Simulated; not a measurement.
# Pr4P2S8Au2, a composed functional +U: a self-consistent calculation at fixed positions

Program: an electronic-structure code (development build), plane waves with its own PAW datasets. The cell is a known structure type with other elements put in, at an estimated volume. It was generated, and needn't be a real material.

## Input

Lengths are in Å, energies in eV and positions fractional. Keys for the starting density, mixing and convergence are left out.

```yaml
crystal:
  lattice:
    - [6.450213, 0.0, 0.0]
    - [0.0, 6.678557, 0.0]
    - [-0.439572, 0.0, 9.355737]
  atoms:
    - { symbol: Pr, position: [0.457, 0.25, 0.8346] }
    - { symbol: Pr, position: [0.543, 0.75, 0.1654] }
    - { symbol: P, position: [0.2669, 0.25, 0.2804] }
    - { symbol: P, position: [0.7331, 0.75, 0.7196] }
    - { symbol: S, position: [0.307, 0.25, 0.4939] }
    - { symbol: S, position: [0.693, 0.75, 0.5061] }
    - { symbol: S, position: [0.9061, 0.0054, 0.7622] }
    - { symbol: S, position: [0.0939, 0.5054, 0.2378] }
    - { symbol: S, position: [0.0939, 0.9946, 0.2378] }
    - { symbol: S, position: [0.9061, 0.4946, 0.7622] }
    - { symbol: Au, position: [0.0, 0.5, 0.0] }
    - { symbol: Au, position: [0.0, 0.0, 0.0] }
    - { symbol: Pr, position: [0.7959, 0.25, 0.4641] }
    - { symbol: Pr, position: [0.2041, 0.75, 0.5359] }
    - { symbol: S, position: [0.528, 0.25, 0.1738] }
    - { symbol: S, position: [0.472, 0.75, 0.8262] }
kpoints:
  mp_grid: { grid: [3, 3, 2], shift: [0.0, 0.5, 0.5] }
magnetization:
  spin_polarized: false
scf:
  occupations: { method: fermi_dirac }
hamiltonian:
  pseudopotentials: { kind: paw }
  xc: { exchange: pbe, correlation: pbe }
  hubbard:
    projectors: all-electron-ortho-atomic
    sites: [{ species: Pr, l: f, u_eff: 2.65 }]
basis:
  ecutwfc: 420
```

## Result

- Free energy: -62765.2345 eV per cell, -3922.8272 eV per atom (its zero depends on the PAW datasets)
- Energy extrapolated to zero smearing: -62764.8797 eV per cell
- Valence electrons: 148
- k-points at the start of the run: 6
- Spin: not polarised

Electrons near each atom are the smooth valence density's integral over a sphere (radii in Å: Pr 1.40, P 1.39, S 1.32, Au 1.40). The spheres may overlap, only waves up to 11 Å⁻¹ are summed, and the values aren't ionic charges.

| Atom | Electrons |
|---|---|
| Pr 1 | 10.31 |
| Pr 2 | 10.31 |
| P 3 | 5.76 |
| P 4 | 5.76 |
| S 5 | 5.51 |
| S 6 | 5.51 |
| S 7 | 5.59 |
| S 8 | 5.59 |
| S 9 | 5.59 |
| S 10 | 5.59 |
| Au 11 | 17.94 |
| Au 12 | 17.94 |
| Pr 13 | 10.32 |
| Pr 14 | 10.32 |
| S 15 | 5.50 |
| S 16 | 5.50 |

Eigenvalues of the Hubbard occupation matrices (for one spin):

- Pr 1 4f: 0.01 0.01 0.01 0.02 0.02 0.15 0.99
- Pr 2 4f: 0.01 0.01 0.01 0.02 0.02 0.15 0.99
- Pr 13 4f: 0.01 0.01 0.01 0.02 0.03 0.16 0.99
- Pr 14 4f: 0.01 0.01 0.01 0.02 0.03 0.16 0.99

Long-wave Fourier components of the smooth valence density, as its integral over the cell times exp(-iG·r), in electrons:

| h k l | d, Å | Re | Im |
|---|---|---|---|
| 0 0 1 | 9.356 | 19.2 | 0.00 |
| 1 0 0 | 6.443 | 22.2 | 0.00 |
| 0 1 1 | 5.436 | -2.85 | 0.00 |
| 0 1 -1 | 5.436 | 2.85 | 0.00 |
| 1 0 -1 | 5.427 | 25.8 | 0.00 |
| 1 0 1 | 5.194 | 10.6 | 0.00 |
| 0 0 2 | 4.678 | 19.1 | 0.00 |
| 1 1 0 | 4.637 | -0.34 | 0.00 |
| 1 -1 0 | 4.637 | 0.34 | 0.00 |
| 1 1 -1 | 4.212 | -1.76 | 0.00 |
| 1 -1 -1 | 4.212 | 1.76 | 0.00 |
| 1 1 1 | 4.100 | -14.1 | 0.00 |
| 1 -1 1 | 4.100 | 14.1 | 0.00 |
| 1 0 -2 | 3.873 | 29.5 | 0.00 |

This state isn't known to be the ground state.
